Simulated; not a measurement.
# CoSiCu2S4LaNP2, r2SCAN: a self-consistent calculation at fixed positions

Program: an electronic-structure code (development build), plane waves with its own PAW datasets. The cell is a stack of two films. It was generated, and needn't be a real material.

## Input

Lengths are in Å, energies in eV and positions fractional. Keys for the starting density, mixing and convergence are left out.

```yaml
crystal:
  lattice:
    - [5.699447, -0.013034, -0.10595]
    - [-1.467176, 4.910684, 0.116961]
    - [-0.166791, 0.165008, 9.095315]
  atoms:
    - { symbol: Co, position: [0.757047, 0.526419, 0.039853] }
    - { symbol: Si, position: [0.967706, 0.133795, 0.325058] }
    - { symbol: Cu, position: [0.371768, 0.829754, 0.184648] }
    - { symbol: Cu, position: [0.570205, 0.423334, 0.473395] }
    - { symbol: S, position: [0.676009, 0.75189, 0.267714] }
    - { symbol: S, position: [0.070747, 0.412385, 0.127084] }
    - { symbol: S, position: [0.872795, 0.305547, 0.534034] }
    - { symbol: S, position: [0.259299, 0.053867, 0.387577] }
    - { symbol: La, position: [0.559402, 0.369789, 0.795153] }
    - { symbol: "N", position: [0.055921, 0.863679, 0.791965] }
    - { symbol: P, position: [0.842678, 0.916708, 0.863078] }
    - { symbol: P, position: [0.114522, 0.644429, 0.726639] }
kpoints:
  mp_grid: { grid: [4, 4, 2], shift: [0.0, 0.5, 0.5] }
magnetization:
  spin_polarized: false
scf:
  occupations: { method: gaussian, width: 0.1517 }
  lower_state_search: "off"
hamiltonian:
  pseudopotentials: { kind: paw }
  xc: r2scan
basis:
  ecutwfc: 500
```

## Result

- Free energy: -30822.7168 eV per cell, -2568.5597 eV per atom (its zero depends on the PAW datasets)
- Energy extrapolated to zero smearing: -30822.6727 eV per cell
- Valence electrons: 109
- k-points at the start of the run: 16
- Spin: not polarised

Electrons near each atom are the smooth valence density's integral over a sphere (radii in Å: Co 1.39, Si 1.40, Cu 1.40, S 1.32, La 1.40, N 1.02, P 1.39). The spheres may overlap, only waves up to 11 Å⁻¹ are summed, and the values aren't ionic charges.

| Atom | Electrons |
|---|---|
| Co 1 | 16.70 |
| Si 2 | 4.07 |
| Cu 3 | 18.72 |
| Cu 4 | 18.79 |
| S 5 | 5.66 |
| S 6 | 5.47 |
| S 7 | 5.56 |
| S 8 | 5.69 |
| La 9 | 8.29 |
| N 10 | 5.64 |
| P 11 | 5.67 |
| P 12 | 5.82 |

Long-wave Fourier components of the smooth valence density, as its integral over the cell times exp(-iG·r), in electrons:

| h k l | d, Å | Re | Im |
|---|---|---|---|
| 0 0 1 | 9.086 | 3.36 | -17.2 |
| 1 0 0 | 5.456 | -17.4 | 13.7 |
| 0 1 0 | 4.905 | -22.4 | 6.65 |
| 1 0 -1 | 4.730 | 18.3 | -9.11 |
| 1 0 1 | 4.627 | 2.37 | 15.8 |
| 0 0 2 | 4.543 | 3.70 | -4.91 |
| 0 1 1 | 4.383 | 12.1 | 15.0 |
| 1 -1 0 | 4.317 | -0.83 | -27.3 |
| 0 1 -1 | 4.252 | -11.2 | 23.4 |
| 1 -1 -1 | 3.979 | -19.9 | -8.98 |
| 1 -1 1 | 3.823 | -1.89 | 12.4 |
| 1 0 -2 | 3.535 | 1.19 | 25.5 |
| 1 0 2 | 3.449 | -8.29 | 24.9 |
| 0 1 2 | 3.395 | -17.4 | -15.8 |

This state isn't known to be the ground state.
